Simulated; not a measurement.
# Br2F8O4B2, PBE: a self-consistent calculation at fixed positions

Program: an electronic-structure code (development build), plane waves with its own PAW datasets. The cell is a known structure type with other elements put in, at an estimated volume. It was generated, and needn't be a real material.

## Input

Lengths are in Å, energies in eV and positions fractional. Keys for the starting density, mixing and convergence are left out.

```yaml
crystal:
  lattice:
    - [2.827016, 4.426363, 0.0]
    - [2.827016, -4.426363, 0.0]
    - [1.362425, 0.0, -9.68193]
  atoms:
    - { symbol: Br, position: [0.92648, 0.07352, 0.75] }
    - { symbol: Br, position: [0.07352, 0.92648, 0.25] }
    - { symbol: F, position: [0.3201, 0.2103, 0.9374] }
    - { symbol: F, position: [0.2103, 0.3201, 0.4374] }
    - { symbol: O, position: [0.7258, 0.1248, 0.6763] }
    - { symbol: O, position: [0.1248, 0.7258, 0.1763] }
    - { symbol: F, position: [0.5768, 0.6928, 0.9422] }
    - { symbol: F, position: [0.6928, 0.5768, 0.4422] }
    - { symbol: F, position: [0.5215, 0.3769, 0.131] }
    - { symbol: F, position: [0.3769, 0.5215, 0.631] }
    - { symbol: F, position: [0.8051, 0.4045, 0.932] }
    - { symbol: F, position: [0.4045, 0.8051, 0.432] }
    - { symbol: B, position: [0.5559, 0.4209, 0.9848] }
    - { symbol: B, position: [0.4209, 0.5559, 0.4848] }
    - { symbol: O, position: [0.0379, 0.8867, 0.701] }
    - { symbol: O, position: [0.8867, 0.0379, 0.201] }
kpoints:
  mp_grid: { grid: [4, 4, 2], shift: [0.0, 0.0, 0.0] }
magnetization:
  spin_polarized: false
scf:
  occupations: { method: fermi_dirac, width: 0.0744 }
  lower_state_search: "off"
hamiltonian:
  pseudopotentials: { kind: paw }
  xc: pbe
basis:
  ecutwfc: 420
```

## Result

- Free energy: -14602.2947 eV per cell, -912.6434 eV per atom (its zero depends on the PAW datasets)
- Energy extrapolated to zero smearing: -14602.2947 eV per cell
- Valence electrons: 100
- k-points at the start of the run: 14
- Spin: not polarised

Electrons near each atom are the smooth valence density's integral over a sphere (radii in Å: Br 1.40, F 0.96, O 0.95, B 1.15). The spheres may overlap, only waves up to 11 Å⁻¹ are summed, and the values aren't ionic charges.

| Atom | Electrons |
|---|---|
| Br 1 | 9.48 |
| Br 2 | 9.48 |
| F 3 | 6.82 |
| F 4 | 6.82 |
| O 5 | 5.96 |
| O 6 | 5.96 |
| F 7 | 6.81 |
| F 8 | 6.81 |
| F 9 | 6.81 |
| F 10 | 6.81 |
| F 11 | 6.82 |
| F 12 | 6.82 |
| B 13 | 5.88 |
| B 14 | 5.88 |
| O 15 | 5.95 |
| O 16 | 5.95 |

Long-wave Fourier components of the smooth valence density, as its integral over the cell times exp(-iG·r), in electrons:

| h k l | d, Å | Re | Im |
|---|---|---|---|
| 0 0 2 | 4.841 | 6.05 | 0.63 |
| 0 1 0 | 4.732 | -6.58 | -0.81 |
| 1 0 0 | 4.732 | -6.58 | -0.81 |
| 0 1 1 | 4.464 | 6.40 | -7.26 |
| 1 0 1 | 4.464 | -6.40 | 7.26 |
| 1 -1 0 | 4.426 | 21.3 | 0.00 |
| 0 1 -1 | 4.067 | -6.09 | -9.83 |
| 1 0 -1 | 4.067 | 6.09 | 9.83 |
| 1 -1 1 | 4.026 | -7.14 | -15.2 |
| 1 -1 -1 | 4.026 | 7.14 | -15.2 |
| 0 1 2 | 3.603 | -24.3 | -7.68 |
| 1 0 2 | 3.603 | -24.3 | -7.68 |
| 1 -1 2 | 3.267 | 4.18 | 1.05 |
| 1 -1 -2 | 3.267 | 4.18 | -1.05 |

This state isn't known to be the ground state.
